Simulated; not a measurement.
# Ga2Pt, a composed functional: a self-consistent calculation at fixed positions

Program: an electronic-structure code (development build), plane waves with its own PAW datasets. The cell is a crystal's, with a point defect. It was generated, and needn't be a real material.

## Input

Lengths are in Å, energies in eV and positions fractional. Keys for the starting density, mixing and convergence are left out.

```yaml
crystal:
  lattice:
    - [0.007548, 2.909255, 2.885381]
    - [2.908369, 0.023769, 2.86916]
    - [2.951533, 2.936197, -0.019394]
  atoms:
    - { symbol: Ga, position: [0.944628, 0.044324, 0.043477] }
    - { symbol: Pt, position: [0.282913, 0.235633, 0.254305] }
    - { symbol: Ga, position: [0.804935, 0.768193, 0.746356] }
kpoints:
  mp_grid: { grid: [5, 5, 5], shift: [0.0, 0.0, 0.0] }
magnetization:
  spin_polarized: false
scf:
  occupations: { method: fermi_dirac, width: 0.1014 }
  lower_state_search: "off"
hamiltonian:
  pseudopotentials: { kind: paw }
  xc:
    exchange: { pbe: { weight: 1.0, kappa: 0.508, mu: 0.1985 } }
    correlation: pbe
basis:
  ecutwfc: 420
```

## Result

- Free energy: -20014.4895 eV per cell, -6671.4965 eV per atom (its zero depends on the PAW datasets)
- Energy extrapolated to zero smearing: -20014.4710 eV per cell
- Valence electrons: 44
- k-points at the start of the run: 63
- Spin: not polarised

Electrons near each atom are the smooth valence density's integral over a sphere (radii in Å: Ga 1.40, Pt 1.40). The spheres may overlap, only waves up to 11 Å⁻¹ are summed, and the values aren't ionic charges.

| Atom | Electrons |
|---|---|
| Ga 1 | 12.77 |
| Pt 2 | 17.18 |
| Ga 3 | 12.16 |

Long-wave Fourier components of the smooth valence density, as its integral over the cell times exp(-iG·r), in electrons:

| h k l | d, Å | Re | Im |
|---|---|---|---|
| 0 0 1 | 3.392 | 8.74 | -5.02 |
| 1 1 1 | 3.362 | 7.05 | 1.22 |
| 1 0 0 | 3.351 | 9.77 | 0.62 |
| 0 1 0 | 3.326 | 11.3 | -4.97 |
| 0 1 1 | 2.926 | -11.8 | -4.62 |
| 1 0 1 | 2.910 | -9.78 | 5.97 |
| 1 1 0 | 2.887 | -9.45 | 5.79 |
| 1 1 2 | 2.082 | 19.5 | -7.28 |
| 1 0 -1 | 2.068 | 19.0 | 0.36 |
| 0 1 -1 | 2.051 | 20.6 | -0.23 |
| 2 1 1 | 2.049 | 18.2 | -6.24 |
| 1 -1 0 | 2.046 | 18.9 | 0.58 |
| 1 2 1 | 2.042 | 18.8 | -7.28 |
| 0 1 2 | 1.776 | 3.57 | -5.84 |

This state isn't known to be the ground state.
